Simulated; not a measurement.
# Ba2H, PBE: a self-consistent calculation at fixed positions

Program: an electronic-structure code (development build), plane waves with its own PAW datasets. The cell is a known structure type with other elements put in, at an estimated volume. It was generated, and needn't be a real material.

## Input

Lengths are in Å, energies in eV and positions fractional. Keys for the starting density, mixing and convergence are left out.

```yaml
crystal:
  lattice:
    - [1.997228, 3.459294, 0.0]
    - [-1.997228, 3.459294, 0.0]
    - [0.0, -2.306196, 7.410911]
  atoms:
    - { symbol: Ba, position: [0.26647, 0.26647, 0.79941] }
    - { symbol: Ba, position: [0.73353, 0.73353, 0.20059] }
    - { symbol: H, position: [0.0, 0.0, 0.0] }
kpoints:
  mp_grid: { grid: [5, 5, 3], shift: [0.5, 0.5, 0.0] }
magnetization:
  spin_polarized: false
scf:
  occupations: { method: fermi_dirac }
  lower_state_search: "off"
hamiltonian:
  pseudopotentials: { kind: paw }
  xc: pbe
basis:
  ecutwfc: 420
```

## Result

- Free energy: -11915.1789 eV per cell, -3971.7263 eV per atom (its zero depends on the PAW datasets)
- Energy extrapolated to zero smearing: -11915.1225 eV per cell
- Valence electrons: 21
- k-points at the start of the run: 24
- Spin: not polarised

Electrons near each atom are the smooth valence density's integral over a sphere (radii in Å: Ba 1.40, H 0.66). The spheres may overlap, only waves up to 11 Å⁻¹ are summed, and the values aren't ionic charges.

| Atom | Electrons |
|---|---|
| Ba 1 | 7.42 |
| Ba 2 | 7.42 |
| H 3 | 0.62 |

Long-wave Fourier components of the smooth valence density, as its integral over the cell times exp(-iG·r), in electrons:

| h k l | d, Å | Re | Im |
|---|---|---|---|
| 0 0 1 | 7.411 | 5.94 | 0.00 |
| 0 0 2 | 3.705 | -6.68 | 0.00 |
| 1 1 -1 | 3.418 | -0.04 | 0.00 |
| 0 1 0 | 3.418 | -0.04 | 0.00 |
| 1 0 0 | 3.418 | -0.04 | 0.00 |
| 1 1 0 | 3.303 | -7.01 | 0.00 |
| 0 1 -1 | 3.303 | -7.02 | 0.00 |
| 1 0 -1 | 3.303 | -7.02 | 0.00 |
| 0 1 1 | 2.937 | 6.70 | 0.00 |
| 1 0 1 | 2.937 | 6.70 | 0.00 |
| 1 1 -2 | 2.937 | 6.67 | 0.00 |
| 1 1 1 | 2.730 | -2.06 | 0.00 |
| 0 1 -2 | 2.730 | -2.06 | 0.00 |
| 1 0 -2 | 2.730 | -2.06 | 0.00 |

This state isn't known to be the ground state.
